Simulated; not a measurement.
# Ge2Co2As2F2, PBE +U: a self-consistent calculation at fixed positions

Program: an electronic-structure code (development build), plane waves with its own PAW datasets. The cell is a known structure type with other elements put in, then strained and with its atoms displaced. It was generated, and needn't be a real material.

## Input

Lengths are in Å, energies in eV and positions fractional. Keys for the starting density, mixing and convergence are left out.

```yaml
crystal:
  lattice:
    - [3.748732, -0.07967, 0.007855]
    - [-0.07967, 3.738216, -0.017503]
    - [0.016376, -0.036489, 7.891246]
  atoms:
    - { symbol: Ge, position: [0.229676, 0.223288, 0.134277] }
    - { symbol: Ge, position: [0.754228, 0.738144, 0.861478] }
    - { symbol: Co, position: [0.763346, 0.247934, 0.508191] }
    - { symbol: Co, position: [0.232877, 0.754627, 0.485802] }
    - { symbol: As, position: [0.25389, 0.219144, 0.65063] }
    - { symbol: As, position: [0.732108, 0.718794, 0.335737] }
    - { symbol: F, position: [0.744517, 0.260516, 0.983241] }
    - { symbol: F, position: [0.243826, 0.70115, 0.992049] }
kpoints:
  mp_grid: { grid: [5, 5, 3], shift: [0.0, 0.5, 0.0] }
magnetization:
  spin_polarized: true
scf:
  occupations: { method: fermi_dirac }
hamiltonian:
  pseudopotentials: { kind: paw }
  xc: pbe
  hubbard:
    projectors: all-electron-ortho-atomic
    sites: [{ species: Co, l: d, u_eff: 3.46 }]
basis:
  ecutwfc: 420
```

## Result

- Free energy: -30163.8008 eV per cell, -3770.4751 eV per atom (its zero depends on the PAW datasets)
- Energy extrapolated to zero smearing: -30163.7607 eV per cell
- Valence electrons: 106
- k-points at the start of the run: 38
- Spin: collinear
- Total spin moment of the cell: about -1.1 μB

Electrons near each atom are the smooth valence density's integral over a sphere (radii in Å: Ge 1.40, Co 1.39, As 1.40, F 0.96). The spheres may overlap, only waves up to 11 Å⁻¹ are summed, and the values aren't ionic charges. The spin moments are the program's own, from other spheres that don't overlap.

| Atom | Electrons | Spin moment, μB |
|---|---|---|
| Ge 1 | 12.57 | -0.01 |
| Ge 2 | 12.70 | 0.00 |
| Co 3 | 17.38 | -0.52 |
| Co 4 | 17.40 | -0.56 |
| As 5 | 14.68 | 0.01 |
| As 6 | 14.52 | 0.01 |
| F 7 | 6.77 | 0.00 |
| F 8 | 6.78 | 0.00 |

Long-wave Fourier components of the smooth valence density, as its integral over the cell times exp(-iG·r), in electrons:

| h k l | d, Å | Re | Im |
|---|---|---|---|
| 0 0 1 | 7.891 | -17.4 | 0.00 |
| 0 0 2 | 3.946 | 27.4 | 2.01 |
| 1 0 0 | 3.746 | 2.77 | 0.05 |
| 0 1 0 | 3.736 | -0.59 | -0.15 |
| 1 0 1 | 3.389 | -0.29 | 0.55 |
| 0 1 -1 | 3.388 | -6.80 | -1.05 |
| 1 0 -1 | 3.379 | -1.19 | 0.58 |
| 0 1 1 | 3.364 | 2.48 | 1.93 |
| 0 1 -2 | 2.725 | 36.2 | 3.44 |
| 1 0 2 | 2.722 | -29.4 | -3.39 |
| 1 0 -2 | 2.711 | 34.7 | -0.37 |
| 1 -1 0 | 2.703 | 2.59 | -3.73 |
| 0 1 2 | 2.700 | -38.3 | -7.83 |
| 0 0 3 | 2.630 | -10.3 | 2.71 |

This state isn't known to be the ground state.
